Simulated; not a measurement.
# Cd2La2Sb4, r2SCAN: a self-consistent calculation at fixed positions

Program: an electronic-structure code (development build), plane waves with its own PAW datasets. The cell is a known structure type with other elements put in, then strained and with its atoms displaced. It was generated, and needn't be a real material.

## Input

Lengths are in Å, energies in eV and positions fractional. Keys for the starting density, mixing and convergence are left out.

```yaml
crystal:
  lattice:
    - [4.474607, 0.008018, -0.01494]
    - [0.008018, 4.457315, -0.000443]
    - [-0.036971, -0.001096, 11.07143]
  atoms:
    - { symbol: Cd, position: [0.766841, 0.268708, 0.002305] }
    - { symbol: Cd, position: [0.244465, 0.733457, 0.996979] }
    - { symbol: La, position: [0.248455, 0.257851, 0.767206] }
    - { symbol: La, position: [0.734736, 0.741789, 0.237866] }
    - { symbol: Sb, position: [0.253475, 0.242817, 0.320858] }
    - { symbol: Sb, position: [0.754009, 0.733203, 0.681395] }
    - { symbol: Sb, position: [0.747963, 0.243827, 0.496245] }
    - { symbol: Sb, position: [0.243273, 0.743798, 0.498356] }
kpoints:
  mp_grid: { grid: [4, 4, 2], shift: [0.0, 0.0, 0.0] }
magnetization:
  spin_polarized: false
scf:
  occupations: { method: fermi_dirac }
  lower_state_search: "off"
hamiltonian:
  pseudopotentials: { kind: paw }
  xc: r2scan
basis:
  ecutwfc: 500
```

## Result

- Free energy: -55063.4870 eV per cell, -6882.9359 eV per atom (its zero depends on the PAW datasets)
- Energy extrapolated to zero smearing: -55063.3971 eV per cell
- Valence electrons: 122
- k-points at the start of the run: 20
- Spin: not polarised

Electrons near each atom are the smooth valence density's integral over a sphere (radii in Å: Cd 1.40, La 1.40, Sb 1.40). The spheres may overlap, only waves up to 11 Å⁻¹ are summed, and the values aren't ionic charges.

| Atom | Electrons |
|---|---|
| Cd 1 | 18.72 |
| Cd 2 | 18.72 |
| La 3 | 8.20 |
| La 4 | 8.20 |
| Sb 5 | 13.26 |
| Sb 6 | 13.24 |
| Sb 7 | 13.17 |
| Sb 8 | 13.16 |

Long-wave Fourier components of the smooth valence density, as the integral over the cell of the density times exp(-iG·r), in electrons:

| h k l | d, Å | Re | Im |
|---|---|---|---|
| 0 0 1 | 11.071 | -0.21 | -0.34 |
| 0 0 2 | 5.536 | 28.5 | 1.73 |
| 1 0 0 | 4.474 | 2.12 | -0.09 |
| 0 1 0 | 4.457 | -5.01 | -0.01 |
| 1 0 -1 | 4.158 | 9.22 | -1.28 |
| 1 0 1 | 4.139 | -5.49 | 0.95 |
| 0 1 -1 | 4.135 | 5.33 | 1.49 |
| 0 1 1 | 4.135 | -12.0 | -1.55 |
| 0 0 3 | 3.690 | 27.0 | -1.14 |
| 1 0 -2 | 3.491 | -15.0 | -0.03 |
| 0 1 -2 | 3.472 | -18.5 | -1.34 |
| 0 1 2 | 3.471 | 13.8 | 0.91 |
| 1 0 2 | 3.469 | 20.4 | -0.61 |
| 1 1 0 | 3.163 | 18.8 | -1.35 |

This state isn't known to be the ground state.
